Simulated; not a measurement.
# S8Sr4Ge2, PBE: a self-consistent calculation at fixed positions

Program: an electronic-structure code (development build), plane waves with its own PAW datasets. The cell is a known structure type with other elements put in, then strained and with its atoms displaced. It was generated, and needn't be a real material.

## Input

Lengths are in Å, energies in eV and positions fractional. Keys for the starting density, mixing and convergence are left out.

```yaml
crystal:
  lattice:
    - [-9.987063, 0.001176, 0.005161]
    - [-0.001256, -5.118899, 3.595567]
    - [-0.002463, 5.119003, 3.595716]
  atoms:
    - { symbol: S, position: [0.436776, 0.157438, 0.592531] }
    - { symbol: S, position: [0.553463, 0.558494, 0.167524] }
    - { symbol: S, position: [0.065848, 0.135608, 0.5573] }
    - { symbol: S, position: [0.938178, 0.583023, 0.137162] }
    - { symbol: Sr, position: [0.744883, 0.375687, 0.751108] }
    - { symbol: Sr, position: [0.254722, 0.770109, 0.36409] }
    - { symbol: S, position: [0.759969, 0.859389, 0.698515] }
    - { symbol: S, position: [0.263311, 0.707574, 0.846605] }
    - { symbol: Ge, position: [0.738486, 0.758458, 0.277528] }
    - { symbol: Ge, position: [0.251344, 0.288094, 0.745763] }
    - { symbol: S, position: [0.761371, 0.093221, 0.268654] }
    - { symbol: S, position: [0.256228, 0.276119, 0.133833] }
    - { symbol: Sr, position: [0.990243, 0.968165, 0.986715] }
    - { symbol: Sr, position: [0.498911, 0.985047, 0.991477] }
kpoints:
  mp_grid: { grid: [2, 3, 3], shift: [0.5, 0.0, 0.0] }
magnetization:
  spin_polarized: false
scf:
  occupations: { method: fermi_dirac }
  lower_state_search: "off"
hamiltonian:
  pseudopotentials: { kind: paw }
  xc: pbe
basis:
  ecutwfc: 420
```

## Result

- Free energy: -30001.8051 eV per cell, -2142.9861 eV per atom (its zero depends on the PAW datasets)
- Energy extrapolated to zero smearing: -30001.8051 eV per cell
- Valence electrons: 116
- k-points at the start of the run: 9
- Spin: not polarised

Electrons near each atom are the smooth valence density's integral over a sphere (radii in Å: S 1.32, Sr 1.40, Ge 1.40). The spheres may overlap, only waves up to 11 Å⁻¹ are summed, and the values aren't ionic charges.

| Atom | Electrons |
|---|---|
| S 1 | 5.44 |
| S 2 | 5.31 |
| S 3 | 5.32 |
| S 4 | 5.31 |
| Sr 5 | 7.98 |
| Sr 6 | 8.02 |
| S 7 | 5.31 |
| S 8 | 5.30 |
| Ge 9 | 13.28 |
| Ge 10 | 13.16 |
| S 11 | 5.50 |
| S 12 | 5.28 |
| Sr 13 | 8.04 |
| Sr 14 | 8.02 |

Long-wave Fourier components of the smooth valence density, as the integral over the cell of the density times exp(-iG·r), in electrons:

| h k l | d, Å | Re | Im |
|---|---|---|---|
| 1 0 0 | 9.987 | -1.69 | -0.05 |
| 0 0 1 | 5.885 | 8.90 | -0.29 |
| 0 1 0 | 5.885 | 10.8 | 2.24 |
| 0 1 -1 | 5.119 | -25.8 | 3.53 |
| 1 0 1 | 5.072 | 15.8 | 1.15 |
| 1 1 0 | 5.072 | -15.4 | 2.21 |
| 1 -1 0 | 5.068 | 18.2 | 0.73 |
| 1 0 -1 | 5.068 | -15.7 | 0.49 |
| 2 0 0 | 4.994 | -28.5 | 2.08 |
| 1 -1 1 | 4.556 | 2.11 | -1.92 |
| 1 1 -1 | 4.555 | -0.76 | 2.04 |
| 2 0 1 | 3.809 | 11.3 | -1.07 |
| 2 1 0 | 3.809 | 11.3 | -1.57 |
| 2 -1 0 | 3.806 | 10.9 | 3.60 |

This state isn't known to be the ground state.
